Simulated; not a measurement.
# Pt4Na2Ru4Sc2, a composed functional: a self-consistent calculation at fixed positions

Program: an electronic-structure code (development build), plane waves with its own PAW datasets. The cell is a stack of two films. It was generated, and needn't be a real material.

## Input

Lengths are in Å, energies in eV and positions fractional. Keys for the starting density, mixing and convergence are left out.

```yaml
crystal:
  lattice:
    - [5.143311, 0.007524, -0.010232]
    - [2.565139, -4.458758, -0.014916]
    - [-0.018079, 0.019993, 9.08524]
  atoms:
    - { symbol: Pt, position: [0.918116, 0.94962, 0.380329] }
    - { symbol: Pt, position: [0.026785, 0.415856, 0.421837] }
    - { symbol: Pt, position: [0.805701, 0.764078, 0.147582] }
    - { symbol: Pt, position: [0.474362, 0.888801, 0.359063] }
    - { symbol: Na, position: [0.432937, 0.477678, 0.218058] }
    - { symbol: Na, position: [0.102567, 0.163415, 0.101596] }
    - { symbol: Ru, position: [0.590934, 0.801552, 0.886615] }
    - { symbol: Ru, position: [0.702057, 0.167173, 0.895058] }
    - { symbol: Ru, position: [0.497575, 0.490146, 0.65577] }
    - { symbol: Ru, position: [0.231407, 0.678932, 0.925686] }
    - { symbol: Sc, position: [0.831656, 0.910365, 0.635798] }
    - { symbol: Sc, position: [0.107859, 0.261319, 0.727895] }
kpoints:
  mp_grid: { grid: [4, 4, 2], shift: [0.0, 0.5, 0.0] }
magnetization:
  spin_polarized: false
scf:
  occupations: { method: cold, width: 0.0664 }
  lower_state_search: "off"
hamiltonian:
  pseudopotentials: { kind: paw }
  xc: { exchange: r2scan, correlation: pbe }
basis:
  ecutwfc: 500
```

## Result

- Free energy: -80956.0681 eV per cell, -6746.3390 eV per atom (its zero depends on the PAW datasets)
- Energy extrapolated to zero smearing: -80956.0668 eV per cell
- Valence electrons: 176
- k-points at the start of the run: 16
- Spin: not polarised

Electrons near each atom are the smooth valence density's integral over a sphere (radii in Å: Pt 1.40, Na 1.40, Ru 1.40, Sc 1.40). The spheres may overlap, only waves up to 11 Å⁻¹ are summed, and the values aren't ionic charges.

| Atom | Electrons |
|---|---|
| Pt 1 | 17.35 |
| Pt 2 | 17.06 |
| Pt 3 | 17.23 |
| Pt 4 | 17.25 |
| Na 5 | 8.55 |
| Na 6 | 8.54 |
| Ru 7 | 15.63 |
| Ru 8 | 15.51 |
| Ru 9 | 15.06 |
| Ru 10 | 15.32 |
| Sc 11 | 9.90 |
| Sc 12 | 9.54 |

Long-wave Fourier components of the smooth valence density, as its integral over the cell times exp(-iG·r), in electrons:

| h k l | d, Å | Re | Im |
|---|---|---|---|
| 0 0 1 | 9.085 | 0.93 | -3.73 |
| 0 0 2 | 4.543 | -4.21 | 28.9 |
| 0 1 0 | 4.463 | 8.32 | 20.7 |
| 1 0 0 | 4.462 | 1.33 | 16.1 |
| 1 1 0 | 4.451 | -4.17 | 8.52 |
| 0 1 -1 | 4.012 | -9.47 | 17.9 |
| 1 0 -1 | 4.007 | -11.7 | 15.2 |
| 1 1 -1 | 4.006 | 9.77 | -14.7 |
| 1 0 1 | 4.003 | -11.3 | -12.2 |
| 0 1 1 | 3.998 | 13.7 | 0.01 |
| 1 1 1 | 3.988 | 2.36 | 22.1 |
| 0 1 -2 | 3.190 | 11.4 | -15.9 |
| 1 1 -2 | 3.188 | -4.18 | 3.08 |
| 1 0 -2 | 3.185 | 11.8 | 2.45 |

This state isn't known to be the ground state.
